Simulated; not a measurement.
# Os4Si4Sm2, PBE: a self-consistent calculation at fixed positions

Program: an electronic-structure code (development build), plane waves with its own PAW datasets. The cell matches entry 1538223 of the Crystallography Open Database, at 0.990 times its volume per atom.

## Input

Lengths are in Å, energies in eV and positions fractional. Keys for the starting density, mixing and convergence are left out.

```yaml
crystal:
  lattice:
    - [-2.06767109, 2.06767109, 4.88994993]
    - [4.13534218, -4.13534218, 9.77989986]
    - [2.06767109, 2.06767109, -4.88994993]
  atoms:
    - { symbol: Os, position: [0.75, 0.125, 0.5] }
    - { symbol: Os, position: [0.75, 0.625, 0.5] }
    - { symbol: Os, position: [0.25, 0.375, 0.5] }
    - { symbol: Os, position: [0.25, 0.875, 0.5] }
    - { symbol: Si, position: [0.375, 0.1875, 0.0] }
    - { symbol: Si, position: [0.375, 0.6875, 0.0] }
    - { symbol: Si, position: [0.625, 0.3125, 0.0] }
    - { symbol: Si, position: [0.625, 0.8125, 0.0] }
    - { symbol: Sm, position: [0.0, 0.0, 0.0] }
    - { symbol: Sm, position: [0.0, 0.5, 0.0] }
kpoints:
  mp_grid: { grid: [5, 3, 6], shift: [0.0, 0.5, 0.0] }
magnetization:
  spin_polarized: true
scf:
  occupations: { method: fermi_dirac }
hamiltonian:
  pseudopotentials: { kind: paw }
  xc: pbe
basis:
  ecutwfc: 420
```

## Result

- Free energy: -64576.5590 eV per cell, -6457.6559 eV per atom (its zero depends on the PAW datasets)
- Energy extrapolated to zero smearing: -64576.2706 eV per cell
- Valence electrons: 112
- k-points at the start of the run: 46
- Spin: collinear
- Total spin moment of the cell: about 11.2 μB

Electrons near each atom are the smooth valence density's integral over a sphere (radii in Å: Os 1.40, Si 1.40, Sm 1.40). The spheres may overlap, only waves up to 11 Å⁻¹ are summed, and the values aren't ionic charges. The spin moments are the program's own, from other spheres that don't overlap.

| Atom | Electrons | Spin moment, μB |
|---|---|---|
| Os 1 | 15.13 | -0.04 |
| Os 2 | 15.13 | -0.04 |
| Os 3 | 15.13 | -0.04 |
| Os 4 | 15.13 | -0.04 |
| Si 5 | 4.12 | 0.00 |
| Si 6 | 4.12 | 0.00 |
| Si 7 | 4.12 | 0.00 |
| Si 8 | 4.12 | 0.00 |
| Sm 9 | 13.79 | 5.46 |
| Sm 10 | 13.79 | 5.46 |

Long-wave Fourier components of the smooth valence density, as its integral over the cell times exp(-iG·r), in electrons:

| h k l | d, Å | Re | Im |
|---|---|---|---|
| 1 2 -1 | 4.890 | -26.7 | 0.00 |
| 0 2 0 | 3.809 | 16.1 | 0.00 |
| 1 0 0 | 3.809 | 16.1 | 0.00 |
| 0 2 -1 | 3.809 | 16.1 | 0.00 |
| 1 0 -1 | 3.809 | 16.1 | 0.00 |
| 1 -2 0 | 2.924 | -14.4 | 0.00 |
| 0 0 1 | 2.924 | -14.4 | 0.00 |
| 1 4 -1 | 2.560 | 16.5 | 0.00 |
| 2 2 -1 | 2.560 | 16.5 | 0.00 |
| 2 2 -2 | 2.560 | 16.5 | 0.00 |
| 1 4 -2 | 2.560 | 16.5 | 0.00 |
| 0 4 -1 | 2.510 | 43.6 | 0.00 |
| 1 2 0 | 2.510 | 43.6 | 0.00 |
| 2 0 -1 | 2.510 | 43.6 | 0.00 |

This state isn't known to be the ground state. An open f shell has many self-consistent states, and a run often ends in a higher one.
